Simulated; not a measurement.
# GdTm3, r2SCAN: a self-consistent calculation at fixed positions

Program: an electronic-structure code (development build), plane waves with its own PAW datasets. The system is an isolated atom, molecule or cluster in a periodic box.

## Input

Lengths are in Å, energies in eV and positions fractional. Keys for the starting density, mixing and convergence are left out.

```yaml
crystal:
  lattice:
    - [13.244586, 0.0, 0.0]
    - [0.0, 13.244586, 0.0]
    - [0.0, 0.0, 13.244586]
  atoms:
    - { symbol: Gd, position: [0.5, 0.5, 0.5] }
    - { symbol: Tm, position: [0.5, 0.5, 0.283634138] }
    - { symbol: Tm, position: [0.283634138, 0.5, 0.5] }
    - { symbol: Tm, position: [0.716365862, 0.5, 0.5] }
kpoints:
  mp_grid: { grid: [1, 1, 1], shift: [0.0, 0.0, 0.0] }
magnetization:
  spin_polarized: false
scf:
  occupations: { method: gaussian, width: 0.014 }
  lower_state_search: standard
hamiltonian:
  pseudopotentials: { kind: paw }
  xc: r2scan
total_charge: 1
basis:
  ecutwfc: 500
```

## Result

- Free energy: -48092.3041 eV per cell, -12023.0760 eV per atom (its zero depends on the PAW datasets)
- Energy extrapolated to zero smearing: -48092.2917 eV per cell
- Valence electrons: 86
- k-points at the start of the run: 1
- Spin: not polarised

Electrons near each atom are the smooth valence density's integral over a sphere (radii in Å: Gd 1.40, Tm 1.40). The spheres may overlap, only waves up to 11 Å⁻¹ are summed, and the values aren't ionic charges.

| Atom | Electrons |
|---|---|
| Gd 1 | 16.06 |
| Tm 2 | 20.82 |
| Tm 3 | 20.84 |
| Tm 4 | 20.84 |

Long-wave Fourier components of the smooth valence density, as its integral over the cell times exp(-iG·r), in electrons:

| h k l | d, Å | Re | Im |
|---|---|---|---|
| 0 0 1 | 13.245 | -66.3 | -21.8 |
| 0 1 0 | 13.245 | -83.8 | 0.00 |
| 1 0 0 | 13.245 | -48.9 | 0.00 |
| 0 1 1 | 9.365 | 64.6 | 21.3 |
| 0 1 -1 | 9.365 | 64.6 | -21.3 |
| 1 0 1 | 9.365 | 30.5 | 21.3 |
| 1 0 -1 | 9.365 | 30.5 | -21.3 |
| 1 1 0 | 9.365 | 47.6 | 0.00 |
| 1 -1 0 | 9.365 | 47.6 | 0.00 |
| 1 1 1 | 7.647 | -29.7 | -20.8 |
| 1 1 -1 | 7.647 | -29.7 | 20.8 |
| 1 -1 1 | 7.647 | -29.7 | -20.8 |
| 1 -1 -1 | 7.647 | -29.7 | 20.8 |
| 0 0 2 | 6.622 | 38.2 | 8.96 |

This state isn't known to be the ground state.
